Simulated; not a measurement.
# Li2AgAl, PBE: a self-consistent calculation at fixed positions

Program: an electronic-structure code (development build), plane waves with its own PAW datasets. The cell matches entry 1509206 of the Crystallography Open Database, at 0.976 times its volume per atom.

## Input

Lengths are in Å, energies in eV and positions fractional. Keys for the starting density, mixing and convergence are left out.

```yaml
crystal:
  lattice:
    - [0.0, 3.149309, 3.149309]
    - [3.149309, 0.0, 3.149309]
    - [3.149309, 3.149309, 0.0]
  atoms:
    - { symbol: Li, position: [0.5, 0.5, 0.5] }
    - { symbol: Ag, position: [0.75, 0.75, 0.75] }
    - { symbol: Al, position: [0.0, 0.0, 0.0] }
    - { symbol: Li, position: [0.25, 0.25, 0.25] }
kpoints:
  mp_grid: { grid: [5, 5, 5], shift: [0.0, 0.0, 0.0] }
magnetization:
  spin_polarized: false
scf:
  occupations: { method: fermi_dirac, width: 0.0307 }
  lower_state_search: "off"
hamiltonian:
  pseudopotentials: { kind: paw }
  xc: pbe
basis:
  ecutwfc: 420
```

## Result

- Free energy: -8538.4179 eV per cell, -2134.6045 eV per atom (its zero depends on the PAW datasets)
- Energy extrapolated to zero smearing: -8538.4124 eV per cell
- Valence electrons: 28
- k-points at the start of the run: 10
- Spin: not polarised

Electrons near each atom are the smooth valence density's integral over a sphere (radii in Å: Li 1.40, Ag 1.40, Al 1.40). The spheres may overlap, only waves up to 11 Å⁻¹ are summed, and the values aren't ionic charges.

| Atom | Electrons |
|---|---|
| Li 1 | 2.82 |
| Ag 2 | 18.17 |
| Al 3 | 2.01 |
| Li 4 | 2.80 |

Long-wave Fourier components of the smooth valence density, as the integral over the cell of the density times exp(-iG·r), in electrons:

| h k l | d, Å | Re | Im |
|---|---|---|---|
| 1 1 1 | 3.636 | -1.14 | -12.2 |
| 0 0 1 | 3.636 | -1.14 | 12.2 |
| 0 1 0 | 3.636 | -1.14 | 12.2 |
| 1 0 0 | 3.636 | -1.14 | 12.2 |
| 0 1 1 | 3.149 | -12.4 | 0.00 |
| 1 0 1 | 3.149 | -12.4 | 0.00 |
| 1 1 0 | 3.149 | -12.4 | 0.00 |
| 1 1 2 | 2.227 | 12.6 | 0.00 |
| 1 2 1 | 2.227 | 12.6 | 0.00 |
| 1 -1 0 | 2.227 | 12.6 | 0.00 |
| 2 1 1 | 2.227 | 12.6 | 0.00 |
| 0 1 -1 | 2.227 | 12.6 | 0.00 |
| 1 0 -1 | 2.227 | 12.6 | 0.00 |
| 0 2 1 | 1.899 | -1.59 | -6.25 |

This state isn't known to be the ground state.
